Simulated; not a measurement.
# Tm2As2O8, PBE: a self-consistent calculation at fixed positions

Program: an electronic-structure code (development build), plane waves with its own PAW datasets. The cell is a known structure type with other elements put in, then strained and with its atoms displaced. It was generated, and needn't be a real material.

## Input

Lengths are in Å, energies in eV and positions fractional. Keys for the starting density, mixing and convergence are left out.

```yaml
crystal:
  lattice:
    - [-3.458889, 3.39316, 3.045469]
    - [3.479087, -3.386476, 3.060903]
    - [3.462627, 3.390214, -3.037835]
  atoms:
    - { symbol: Tm, position: [0.870984, 0.109623, 0.750774] }
    - { symbol: Tm, position: [0.117716, 0.886897, 0.2628] }
    - { symbol: As, position: [0.623102, 0.395536, 0.213955] }
    - { symbol: As, position: [0.381885, 0.635628, 0.754486] }
    - { symbol: O, position: [0.243435, 0.184489, 0.060845] }
    - { symbol: O, position: [0.201634, 0.640218, 0.941771] }
    - { symbol: O, position: [0.624824, 0.168937, 0.381783] }
    - { symbol: O, position: [0.169391, 0.258339, 0.54658] }
    - { symbol: O, position: [0.687899, 0.802667, 0.917567] }
    - { symbol: O, position: [0.795811, 0.717408, 0.44466] }
    - { symbol: O, position: [0.347223, 0.783112, 0.556028] }
    - { symbol: O, position: [0.767549, 0.359454, 0.034188] }
kpoints:
  mp_grid: { grid: [4, 4, 4], shift: [0.0, 0.0, 0.0] }
magnetization:
  spin_polarized: false
scf:
  occupations: { method: fermi_dirac }
  lower_state_search: "off"
hamiltonian:
  pseudopotentials: { kind: paw }
  xc: pbe
basis:
  ecutwfc: 420
```

## Result

- Free energy: -40074.3432 eV per cell, -3339.5286 eV per atom (its zero depends on the PAW datasets)
- Energy extrapolated to zero smearing: -40073.8428 eV per cell
- Valence electrons: 124
- k-points at the start of the run: 36
- Spin: not polarised

Electrons near each atom are the smooth valence density's integral over a sphere (radii in Å: Tm 1.40, As 1.40, O 0.95). The spheres may overlap, only waves up to 11 Å⁻¹ are summed, and the values aren't ionic charges.

| Atom | Electrons |
|---|---|
| Tm 1 | 21.02 |
| Tm 2 | 20.99 |
| As 3 | 17.61 |
| As 4 | 18.51 |
| O 5 | 5.84 |
| O 6 | 5.80 |
| O 7 | 5.69 |
| O 8 | 5.80 |
| O 9 | 6.38 |
| O 10 | 5.96 |
| O 11 | 5.96 |
| O 12 | 6.03 |

Long-wave Fourier components of the smooth valence density, as its integral over the cell times exp(-iG·r), in electrons:

| h k l | d, Å | Re | Im |
|---|---|---|---|
| 0 0 1 | 4.854 | 2.31 | -0.28 |
| 1 -1 0 | 4.849 | 3.70 | 1.91 |
| 0 1 0 | 4.600 | 10.9 | 2.63 |
| 1 0 -1 | 4.570 | 3.42 | 3.70 |
| 1 0 0 | 4.543 | 7.13 | 0.81 |
| 0 1 -1 | 4.533 | -7.81 | -4.11 |
| 1 -1 -1 | 3.471 | 60.0 | 0.33 |
| 1 -1 1 | 3.392 | -61.2 | -3.22 |
| 1 1 -1 | 3.053 | 3.50 | -0.75 |
| 0 1 1 | 2.766 | -6.36 | -3.07 |
| 1 -2 0 | 2.761 | 4.05 | 3.87 |
| 2 -1 -1 | 2.751 | 1.63 | 2.46 |
| 1 0 -2 | 2.750 | -0.04 | -4.82 |
| 1 0 1 | 2.733 | -4.43 | 2.52 |

This state isn't known to be the ground state.
